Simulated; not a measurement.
# NaS2, a composed functional: a self-consistent calculation at fixed positions

Program: an electronic-structure code (development build), plane waves with its own PAW datasets. The system is an isolated atom, molecule or cluster in a periodic box.

## Input

Lengths are in Å, energies in eV and positions fractional. Keys for the starting density, mixing and convergence are left out.

```yaml
crystal:
  lattice:
    - [13.231594, 0.0, 0.0]
    - [0.0, 13.231594, 0.0]
    - [0.0, 0.0, 13.231594]
  atoms:
    - { symbol: Na, position: [0.5, 0.5, 0.5] }
    - { symbol: S, position: [0.640741132, 0.5, 0.597636419] }
    - { symbol: S, position: [0.359258868, 0.5, 0.597636419] }
kpoints:
  mp_grid: { grid: [1, 1, 1], shift: [0.0, 0.0, 0.0] }
magnetization:
  spin_polarized: false
scf:
  occupations: { method: cold, width: 0.041 }
  lower_state_search: "off"
hamiltonian:
  pseudopotentials: { kind: paw }
  xc: { exchange: r2scan, correlation: pbesol }
total_charge: 1
basis:
  ecutwfc: 500
```

## Result

- Free energy: -3293.9010 eV per cell, -1097.9670 eV per atom (its zero depends on the PAW datasets)
- Energy extrapolated to zero smearing: -3293.8934 eV per cell
- Valence electrons: 20
- k-points at the start of the run: 1
- Spin: not polarised

Electrons near each atom are the smooth valence density's integral over a sphere (radii in Å: Na 1.40, S 1.32). The spheres may overlap, only waves up to 11 Å⁻¹ are summed, and the values aren't ionic charges.

| Atom | Electrons |
|---|---|
| Na 1 | 8.58 |
| S 2 | 4.73 |
| S 3 | 4.73 |

Long-wave Fourier components of the smooth valence density, as its integral over the cell times exp(-iG·r), in electrons:

| h k l | d, Å | Re | Im |
|---|---|---|---|
| 0 0 1 | 13.232 | -17.4 | 6.47 |
| 0 1 0 | 13.232 | -19.4 | 0.00 |
| 1 0 0 | 13.232 | -15.4 | 0.00 |
| 0 1 1 | 9.356 | 16.9 | -6.19 |
| 0 1 -1 | 9.356 | 16.9 | 6.19 |
| 1 0 1 | 9.356 | 13.8 | -3.98 |
| 1 0 -1 | 9.356 | 13.8 | 3.98 |
| 1 1 0 | 9.356 | 15.0 | 0.00 |
| 1 -1 0 | 9.356 | 15.0 | 0.00 |
| 1 1 1 | 7.639 | -13.4 | 3.81 |
| 1 1 -1 | 7.639 | -13.4 | -3.81 |
| 1 -1 1 | 7.639 | -13.4 | 3.81 |
| 1 -1 -1 | 7.639 | -13.4 | -3.81 |
| 0 0 2 | 6.616 | 11.3 | -9.25 |

This state isn't known to be the ground state.
